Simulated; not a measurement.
# H2Cl2, r2SCAN: a self-consistent calculation at fixed positions

Program: an electronic-structure code (development build), plane waves with its own PAW datasets. The cell is a known structure type with other elements put in, at an estimated volume. It was generated, and needn't be a real material.

## Input

Lengths are in Å, energies in eV and positions fractional. Keys for the starting density, mixing and convergence are left out.

```yaml
crystal:
  lattice:
    - [1.758556, 3.045905, 0.0]
    - [-1.758556, 3.045905, 0.0]
    - [0.0, 0.0, 5.644832]
  atoms:
    - { symbol: H, position: [0.6667, 0.6666, 0.381] }
    - { symbol: H, position: [0.3334, 0.3333, 0.881] }
    - { symbol: Cl, position: [0.6667, 0.6666, 0.0] }
    - { symbol: Cl, position: [0.3334, 0.3333, 0.5] }
kpoints:
  mp_grid: { grid: [6, 6, 3], shift: [0.0, 0.0, 0.5] }
magnetization:
  spin_polarized: false
scf:
  occupations: { method: fermi_dirac }
  lower_state_search: "off"
hamiltonian:
  pseudopotentials: { kind: paw }
  xc: r2scan
basis:
  ecutwfc: 500
```

## Result

- Free energy: -2197.7278 eV per cell, -549.4320 eV per atom (its zero depends on the PAW datasets)
- Energy extrapolated to zero smearing: -2197.7278 eV per cell
- Valence electrons: 16
- k-points at the start of the run: 26
- Spin: not polarised

Electrons near each atom are the smooth valence density's integral over a sphere (radii in Å: H 0.66, Cl 1.28). The spheres may overlap, only waves up to 11 Å⁻¹ are summed, and the values aren't ionic charges.

| Atom | Electrons |
|---|---|
| H 1 | 0.35 |
| H 2 | 0.35 |
| Cl 3 | 6.08 |
| Cl 4 | 6.08 |

Long-wave Fourier components of the smooth valence density, as its integral over the cell times exp(-iG·r), in electrons:

| h k l | d, Å | Re | Im |
|---|---|---|---|
| 0 1 0 | 3.046 | -4.01 | 0.00 |
| 1 0 0 | 3.046 | -4.01 | 0.00 |
| 1 1 0 | 3.046 | -4.01 | 0.00 |
| 0 0 2 | 2.822 | 6.35 | 0.87 |
| 0 1 1 | 2.681 | 0.48 | 4.49 |
| 0 1 -1 | 2.681 | -0.48 | 4.49 |
| 1 0 1 | 2.681 | 0.48 | 4.49 |
| 1 0 -1 | 2.681 | -0.48 | 4.49 |
| 1 1 1 | 2.681 | -0.48 | -4.49 |
| 1 1 -1 | 2.681 | 0.48 | -4.49 |
| 0 1 2 | 2.070 | -1.57 | -0.25 |
| 0 1 -2 | 2.070 | -1.57 | 0.25 |
| 1 0 2 | 2.070 | -1.57 | -0.25 |
| 1 0 -2 | 2.070 | -1.57 | 0.25 |

This state isn't known to be the ground state.
